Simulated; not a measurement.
# O2Cl4Sn4, a composed functional: a self-consistent calculation at fixed positions

Program: an electronic-structure code (development build), plane waves with its own PAW datasets. The cell is a known structure type with other elements put in, then strained and with its atoms displaced. It was generated, and needn't be a real material.

## Input

Lengths are in Å, energies in eV and positions fractional. Keys for the starting density, mixing and convergence are left out.

```yaml
crystal:
  lattice:
    - [5.236987, 4.537318, 0.084788]
    - [5.118202, -4.400589, 0.067222]
    - [0.694667, -0.000674, -5.651984]
  atoms:
    - { symbol: O, position: [0.390324, 0.389006, 0.700326] }
    - { symbol: O, position: [0.609418, 0.607281, 0.300415] }
    - { symbol: Cl, position: [0.855588, 0.489925, 0.800565] }
    - { symbol: Cl, position: [0.501656, 0.153136, 0.197394] }
    - { symbol: Cl, position: [0.147318, 0.494007, 0.196479] }
    - { symbol: Cl, position: [0.49912, 0.853167, 0.799316] }
    - { symbol: Sn, position: [0.290812, 0.699981, 0.499748] }
    - { symbol: Sn, position: [0.7098, 0.2983, 0.495445] }
    - { symbol: Sn, position: [0.219328, 0.214808, 0.985174] }
    - { symbol: Sn, position: [0.791613, 0.786625, 0.007176] }
kpoints:
  mp_grid: { grid: [3, 3, 3], shift: [0.5, 0.0, 0.0] }
magnetization:
  spin_polarized: false
scf:
  occupations: { method: fermi_dirac }
  lower_state_search: "off"
hamiltonian:
  pseudopotentials: { kind: paw }
  xc: { exchange: r2scan, correlation: pbe }
basis:
  ecutwfc: 500
```

## Result

- Free energy: -29628.0820 eV per cell, -2962.8082 eV per atom (its zero depends on the PAW datasets)
- Energy extrapolated to zero smearing: -29628.0820 eV per cell
- Valence electrons: 96
- k-points at the start of the run: 14
- Spin: not polarised

Electrons near each atom are the smooth valence density's integral over a sphere (radii in Å: O 0.95, Cl 1.28, Sn 1.40). The spheres may overlap, only waves up to 11 Å⁻¹ are summed, and the values aren't ionic charges.

| Atom | Electrons |
|---|---|
| O 1 | 5.57 |
| O 2 | 5.56 |
| Cl 3 | 6.36 |
| Cl 4 | 6.36 |
| Cl 5 | 6.39 |
| Cl 6 | 6.34 |
| Sn 7 | 11.92 |
| Sn 8 | 11.95 |
| Sn 9 | 12.24 |
| Sn 10 | 12.12 |

Long-wave Fourier components of the smooth valence density, as its integral over the cell times exp(-iG·r), in electrons:

| h k l | d, Å | Re | Im |
|---|---|---|---|
| 1 0 0 | 6.839 | -14.4 | -0.24 |
| 0 1 0 | 6.660 | -15.8 | -0.96 |
| 0 0 1 | 5.662 | 3.88 | 0.29 |
| 1 1 0 | 5.147 | -8.60 | 0.71 |
| 1 0 1 | 4.516 | 11.9 | -0.06 |
| 0 1 1 | 4.476 | 12.1 | 0.18 |
| 1 -1 0 | 4.468 | 1.79 | -0.34 |
| 1 0 -1 | 4.221 | 10.3 | -0.45 |
| 0 1 -1 | 4.168 | 11.7 | -0.63 |
| 1 1 1 | 4.030 | -36.0 | -0.05 |
| 1 1 -1 | 3.620 | -43.4 | 1.40 |
| 1 -1 -1 | 3.513 | 27.7 | -0.73 |
| 1 -1 1 | 3.502 | 26.9 | -0.41 |
| 2 0 0 | 3.419 | -23.5 | 1.12 |

This state isn't known to be the ground state.
